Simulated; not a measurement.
# C4B2N2, PBE: a self-consistent calculation at fixed positions

Program: an electronic-structure code (development build), plane waves with its own PAW datasets. The cell matches entry 1525962 of the Crystallography Open Database, at 0.996 times its volume per atom.

## Input

Lengths are in Å, energies in eV and positions fractional. Keys for the starting density, mixing and convergence are left out.

```yaml
crystal:
  lattice:
    - [3.548992, 0.0, 0.0]
    - [0.0, 3.593933, 0.0]
    - [0.0, 0.0, 3.548193]
  atoms:
    - { symbol: C, position: [0.5, 0.255, 0.25] }
    - { symbol: C, position: [0.5, 0.745, 0.75] }
    - { symbol: B, position: [0.0, 0.748, 0.25] }
    - { symbol: B, position: [0.0, 0.252, 0.75] }
    - { symbol: "N", position: [0.258, 0.0, 0.0] }
    - { symbol: "N", position: [0.742, 0.0, 0.5] }
    - { symbol: C, position: [0.742, 0.5, 0.0] }
    - { symbol: C, position: [0.258, 0.5, 0.5] }
kpoints:
  mp_grid: { grid: [5, 5, 5], shift: [0.0, 0.5, 0.0] }
magnetization:
  spin_polarized: false
scf:
  occupations: { method: fermi_dirac }
  lower_state_search: "off"
hamiltonian:
  pseudopotentials: { kind: paw }
  xc: pbe
basis:
  ecutwfc: 420
```

## Result

- Free energy: -2084.1380 eV per cell, -260.5172 eV per atom (its zero depends on the PAW datasets)
- Energy extrapolated to zero smearing: -2084.1380 eV per cell
- Valence electrons: 32
- k-points at the start of the run: 27
- Spin: not polarised

Electrons near each atom are the smooth valence density's integral over a sphere (radii in Å: C 1.06, B 1.15, N 1.02). The spheres may overlap, only waves up to 11 Å⁻¹ are summed, and the values aren't ionic charges.

| Atom | Electrons |
|---|---|
| C 1 | 4.67 |
| C 2 | 4.67 |
| B 3 | 4.41 |
| B 4 | 4.41 |
| N 5 | 5.48 |
| N 6 | 5.48 |
| C 7 | 4.82 |
| C 8 | 4.82 |

Long-wave Fourier components of the smooth valence density, as the integral over the cell of the density times exp(-iG·r), in electrons:

| h k l | d, Å | Re | Im |
|---|---|---|---|
| 0 1 0 | 3.594 | 1.48 | 0.00 |
| 1 0 0 | 3.549 | -2.29 | 0.00 |
| 1 1 0 | 2.525 | -0.04 | 0.00 |
| 1 -1 0 | 2.525 | -0.04 | 0.00 |
| 0 1 1 | 2.525 | -1.37 | 0.00 |
| 0 1 -1 | 2.525 | 1.37 | 0.00 |
| 1 0 1 | 2.509 | 0.00 | -1.58 |
| 1 0 -1 | 2.509 | 0.00 | -1.58 |
| 1 1 1 | 2.057 | 3.92 | -7.36 |
| 1 1 -1 | 2.057 | -3.92 | -7.36 |
| 1 -1 1 | 2.057 | -3.92 | -7.36 |
| 1 -1 -1 | 2.057 | 3.92 | -7.36 |
| 0 2 0 | 1.797 | 2.83 | 0.00 |
| 2 0 0 | 1.774 | -2.81 | 0.00 |

This state isn't known to be the ground state.
